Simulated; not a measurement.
# Au4I4, PBE: a self-consistent calculation at fixed positions

Program: an electronic-structure code (development build), plane waves with its own PAW datasets. The cell is strained, with displaced atoms. It was generated, and needn't be a real material.

## Input

Lengths are in Å, energies in eV and positions fractional. Keys for the starting density, mixing and convergence are left out.

```yaml
crystal:
  lattice:
    - [4.261482, -0.026688, 0.050726]
    - [-0.026688, 4.2622, -0.038489]
    - [0.160107, -0.121484, 13.437966]
  atoms:
    - { symbol: Au, position: [0.018863, 0.994871, 0.994863] }
    - { symbol: Au, position: [0.476095, 0.013371, 0.496884] }
    - { symbol: Au, position: [0.496101, 0.482056, 0.993275] }
    - { symbol: Au, position: [0.018752, 0.527856, 0.487281] }
    - { symbol: I, position: [0.253372, 0.235769, 0.156473] }
    - { symbol: I, position: [0.242368, 0.262342, 0.634354] }
    - { symbol: I, position: [0.763977, 0.748347, 0.354221] }
    - { symbol: I, position: [0.724055, 0.718406, 0.841212] }
kpoints:
  mp_grid: { grid: [4, 4, 2], shift: [0.5, 0.0, 0.0] }
magnetization:
  spin_polarized: false
scf:
  occupations: { method: fermi_dirac }
  lower_state_search: "off"
hamiltonian:
  pseudopotentials: { kind: paw }
  xc: pbe
basis:
  ecutwfc: 420
```

## Result

- Free energy: -82647.6472 eV per cell, -10330.9559 eV per atom (its zero depends on the PAW datasets)
- Energy extrapolated to zero smearing: -82647.6471 eV per cell
- Valence electrons: 144
- k-points at the start of the run: 16
- Spin: not polarised

Electrons near each atom are the smooth valence density's integral over a sphere (radii in Å: Au 1.40, I 1.40). The spheres may overlap, only waves up to 11 Å⁻¹ are summed, and the values aren't ionic charges.

| Atom | Electrons |
|---|---|
| Au 1 | 17.81 |
| Au 2 | 18.14 |
| Au 3 | 17.92 |
| Au 4 | 18.13 |
| I 5 | 15.13 |
| I 6 | 15.37 |
| I 7 | 15.36 |
| I 8 | 15.17 |

Long-wave Fourier components of the smooth valence density, as its integral over the cell times exp(-iG·r), in electrons:

| h k l | d, Å | Re | Im |
|---|---|---|---|
| 0 0 1 | 13.434 | -2.86 | -1.09 |
| 0 0 2 | 6.717 | 50.4 | 5.34 |
| 0 0 3 | 4.478 | -2.77 | 0.81 |
| 0 1 0 | 4.261 | -2.23 | -0.04 |
| 1 0 0 | 4.260 | -0.64 | -6.22 |
| 1 0 1 | 4.089 | -4.07 | -0.68 |
| 0 1 -1 | 4.083 | 1.07 | 0.86 |
| 0 1 1 | 4.041 | -1.28 | -4.90 |
| 1 0 -1 | 4.034 | -0.77 | 5.15 |
| 1 0 2 | 3.637 | -43.1 | -7.12 |
| 0 1 -2 | 3.628 | 45.1 | 2.39 |
| 0 1 2 | 3.570 | -42.5 | -5.84 |
| 1 0 -2 | 3.560 | 43.2 | -7.58 |
| 0 0 4 | 3.358 | 14.7 | 5.49 |

This state isn't known to be the ground state.
